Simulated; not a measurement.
# Ge4LuPt2PrRh2, a composed functional: a self-consistent calculation at fixed positions

Program: an electronic-structure code (development build), plane waves with its own PAW datasets. The cell is a stack of two films. It was generated, and needn't be a real material.

## Input

Lengths are in Å, energies in eV and positions fractional. Keys for the starting density, mixing and convergence are left out.

```yaml
crystal:
  lattice:
    - [4.148957, -0.015817, 0.024159]
    - [-0.015817, 4.181622, 0.002351]
    - [0.063006, 0.006131, 10.909573]
  atoms:
    - { symbol: Ge, position: [0.80508, 0.059224, 0.276259] }
    - { symbol: Ge, position: [0.754495, 0.06675, 0.04452] }
    - { symbol: Lu, position: [0.290738, 0.568661, 0.178884] }
    - { symbol: Pt, position: [0.288802, 0.145853, 0.419297] }
    - { symbol: Pt, position: [0.759036, 0.549811, 0.432364] }
    - { symbol: Ge, position: [0.622092, 0.292519, 0.688341] }
    - { symbol: Ge, position: [0.155506, 0.826491, 0.916454] }
    - { symbol: Pr, position: [0.139817, 0.738003, 0.603599] }
    - { symbol: Rh, position: [0.119691, 0.301145, 0.822659] }
    - { symbol: Rh, position: [0.570311, 0.796146, 0.797181] }
kpoints:
  mp_grid: { grid: [4, 4, 2], shift: [0.0, 0.0, 0.0] }
magnetization:
  spin_polarized: false
scf:
  occupations: { method: gaussian, width: 0.0239 }
  lower_state_search: "off"
hamiltonian:
  pseudopotentials: { kind: paw }
  xc:
    exchange: { pbe: { weight: 1.0, kappa: 1.062, mu: 0.1573 } }
    correlation: pbe
basis:
  ecutwfc: 420
```

## Result

- Free energy: -76159.5803 eV per cell, -7615.9580 eV per atom (its zero depends on the PAW datasets)
- Energy extrapolated to zero smearing: -76159.5763 eV per cell
- Valence electrons: 164
- k-points at the start of the run: 20
- Spin: not polarised

Electrons near each atom are the smooth valence density's integral over a sphere (radii in Å: Ge 1.40, Lu 1.40, Pt 1.40, Pr 1.40, Rh 1.40). The spheres may overlap, only waves up to 11 Å⁻¹ are summed, and the values aren't ionic charges.

| Atom | Electrons |
|---|---|
| Ge 1 | 13.10 |
| Ge 2 | 12.91 |
| Lu 3 | 22.72 |
| Pt 4 | 17.05 |
| Pt 5 | 17.05 |
| Ge 6 | 13.31 |
| Ge 7 | 13.79 |
| Pr 8 | 10.68 |
| Rh 9 | 16.55 |
| Rh 10 | 16.67 |

Long-wave Fourier components of the smooth valence density, as its integral over the cell times exp(-iG·r), in electrons:

| h k l | d, Å | Re | Im |
|---|---|---|---|
| 0 0 1 | 10.909 | -0.69 | 2.66 |
| 0 0 2 | 5.455 | -17.7 | 17.4 |
| 0 1 0 | 4.181 | -0.86 | 0.38 |
| 1 0 0 | 4.149 | -2.41 | -8.19 |
| 0 1 1 | 3.906 | 8.25 | 13.6 |
| 0 1 -1 | 3.903 | 11.7 | 6.20 |
| 1 0 1 | 3.893 | 3.96 | -10.5 |
| 1 0 -1 | 3.863 | 5.64 | -6.26 |
| 0 0 3 | 3.636 | -19.8 | -16.2 |
| 1 0 2 | 3.321 | 12.2 | 12.1 |
| 0 1 2 | 3.321 | 13.2 | 17.4 |
| 0 1 -2 | 3.317 | 5.10 | -10.5 |
| 1 0 -2 | 3.284 | 10.7 | -7.14 |
| 1 -1 0 | 2.956 | -5.12 | 16.4 |

This state isn't known to be the ground state.
